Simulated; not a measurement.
# Ag2S4Cu2, RPBE: a self-consistent calculation at fixed positions

Program: an electronic-structure code (development build), plane waves with its own PAW datasets. The cell is a known structure type with other elements put in, at an estimated volume. It was generated, and needn't be a real material.

## Input

Lengths are in Å, energies in eV and positions fractional. Keys for the starting density, mixing and convergence are left out.

```yaml
crystal:
  lattice:
    - [3.47409325, 0.0, 0.0]
    - [-1.73704662, 3.00865565, 0.0]
    - [-3.47409325, 2.00576317, 14.16722485]
  atoms:
    - { symbol: Ag, position: [0.0, 0.0, 0.0] }
    - { symbol: Ag, position: [0.0, 0.0, 0.5] }
    - { symbol: S, position: [0.1112, 0.8888, 0.1668] }
    - { symbol: S, position: [0.1112, 0.8888, 0.6668] }
    - { symbol: S, position: [0.8888, 0.1112, 0.3332] }
    - { symbol: S, position: [0.8888, 0.1112, 0.8332] }
    - { symbol: Cu, position: [0.5, 0.5, 0.25], spin: 1, spin_axis: [0.18248, -0.75601, -0.62861] }
    - { symbol: Cu, position: [0.5, 0.5, 0.75], spin: 1, spin_axis: [-0.33131, 0.43969, 0.83481] }
kpoints:
  mp_grid: { grid: [6, 6, 2], shift: [0.0, 0.0, 0.5] }
magnetization:
  noncollinear: true
  spin_orbit: false
scf:
  occupations: { method: fermi_dirac }
hamiltonian:
  pseudopotentials: { kind: paw }
  xc: rpbe
total_charge: 1
basis:
  ecutwfc: 420
```

## Result

- Free energy: -32088.7342 eV per cell, -4011.0918 eV per atom (its zero depends on the PAW datasets)
- Energy extrapolated to zero smearing: -32088.6081 eV per cell
- Valence electrons: 99
- k-points at the start of the run: 21
- Spin: spinor wavefunctions, with every site's spin moment under 0.01 μB

Electrons near each atom are the smooth valence density's integral over a sphere (radii in Å: Ag 1.40, S 1.32, Cu 1.40). The spheres may overlap, only waves up to 11 Å⁻¹ are summed, and the values aren't ionic charges.

| Atom | Electrons |
|---|---|
| Ag 1 | 18.00 |
| Ag 2 | 18.00 |
| S 3 | 5.31 |
| S 4 | 5.31 |
| S 5 | 5.31 |
| S 6 | 5.31 |
| Cu 7 | 18.91 |
| Cu 8 | 18.91 |

Long-wave Fourier components of the smooth valence density, as its integral over the cell times exp(-iG·r), in electrons:

| h k l | d, Å | Re | Im |
|---|---|---|---|
| 0 0 2 | 7.084 | -11.2 | 0.00 |
| 0 0 4 | 3.542 | 52.3 | 0.00 |
| 0 1 0 | 2.979 | 3.99 | 0.00 |
| 1 0 0 | 2.979 | 3.99 | 0.00 |
| 1 -1 -2 | 2.979 | 3.99 | 0.00 |
| 0 1 2 | 2.895 | 54.7 | 0.00 |
| 1 -1 0 | 2.895 | 54.7 | 0.00 |
| 1 0 -2 | 2.895 | 54.7 | 0.00 |
| 0 1 -2 | 2.618 | 42.3 | 0.00 |
| 1 0 2 | 2.618 | 42.3 | 0.00 |
| 1 -1 -4 | 2.618 | 42.3 | 0.00 |
| 0 1 4 | 2.456 | -10.9 | 0.00 |
| 1 0 -4 | 2.456 | -10.9 | 0.00 |
| 1 -1 2 | 2.456 | -10.9 | 0.00 |

This state isn't known to be the ground state.
